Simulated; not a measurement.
# Ba2Mn, a composed functional: a self-consistent calculation at fixed positions

Program: an electronic-structure code (development build), plane waves with its own PAW datasets. The cell is a known structure type with other elements put in, at an estimated volume. It was generated, and needn't be a real material.

## Input

Lengths are in Å, energies in eV and positions fractional. Keys for the starting density, mixing and convergence are left out.

```yaml
crystal:
  lattice:
    - [3.887783, 0.0, 0.0]
    - [-1.943891, 3.366925, 0.0]
    - [-1.943891, 1.122308, 6.927177]
  atoms:
    - { symbol: Ba, position: [0.25, 0.75, 0.75], spin: 0.0 }
    - { symbol: Ba, position: [0.75, 0.25, 0.25], spin: 0.0 }
    - { symbol: Mn, position: [0.0, 0.0, 0.0], spin: 4.5 }
kpoints:
  mp_grid: { grid: [3, 3, 2], shift: [0, 0, 0] }
magnetization:
  spin_polarized: true
scf:
  occupations: { method: methfessel_paxton, width: 0.0467 }
hamiltonian:
  pseudopotentials: { kind: paw }
  xc:
    exchange: pbe
    correlation: pbe
    exx: { coeff: 0.485, omega: 0.227 }
basis:
  ecutwfc: 420
```

## Result

The hybrid ran on the mesh above. Its free energy and density were then corrected to a 5×5×3 mesh, by adding the change that a PBE run showed between the two meshes.

- Free energy: -15811.8840 eV per cell, -5270.6280 eV per atom (its zero depends on the PAW datasets)
- Valence electrons: 35
- k-points at the start of the run: 8
- Spin: collinear
- Total spin moment of the cell: about 3.3 μB

Electrons near each atom are the smooth valence density's integral over a sphere (radii in Å: Ba 1.40, Mn 1.40). The spheres may overlap, only waves up to 11 Å⁻¹ are summed, and the values aren't ionic charges. The spin moments are the program's own, from other spheres that don't overlap.

| Atom | Electrons | Spin moment, μB |
|---|---|---|
| Ba 1 | 7.54 | -0.12 |
| Ba 2 | 7.54 | -0.12 |
| Mn 3 | 14.32 | 4.22 |

Long-wave Fourier components of the smooth valence density, as its integral over the cell times exp(-iG·r), in electrons:

| h k l | d, Å | Re | Im |
|---|---|---|---|
| 0 0 1 | 6.927 | 13.9 | 0.00 |
| 0 0 2 | 3.464 | 2.68 | 0.00 |
| 0 1 0 | 3.324 | 10.9 | 0.00 |
| 1 -1 -1 | 3.324 | 10.9 | 0.00 |
| 1 0 0 | 3.324 | 10.9 | 0.00 |
| 1 -1 0 | 3.203 | 3.18 | 0.00 |
| 0 1 1 | 3.203 | 3.19 | 0.00 |
| 1 0 -1 | 3.203 | 3.19 | 0.00 |
| 0 1 -1 | 2.825 | 15.9 | 0.00 |
| 1 0 1 | 2.825 | 15.9 | 0.00 |
| 1 -1 -2 | 2.825 | 15.9 | 0.00 |
| 0 1 2 | 2.616 | 9.44 | 0.00 |
| 1 0 -2 | 2.616 | 9.44 | 0.00 |
| 1 -1 1 | 2.616 | 9.44 | 0.00 |

This state isn't known to be the ground state.
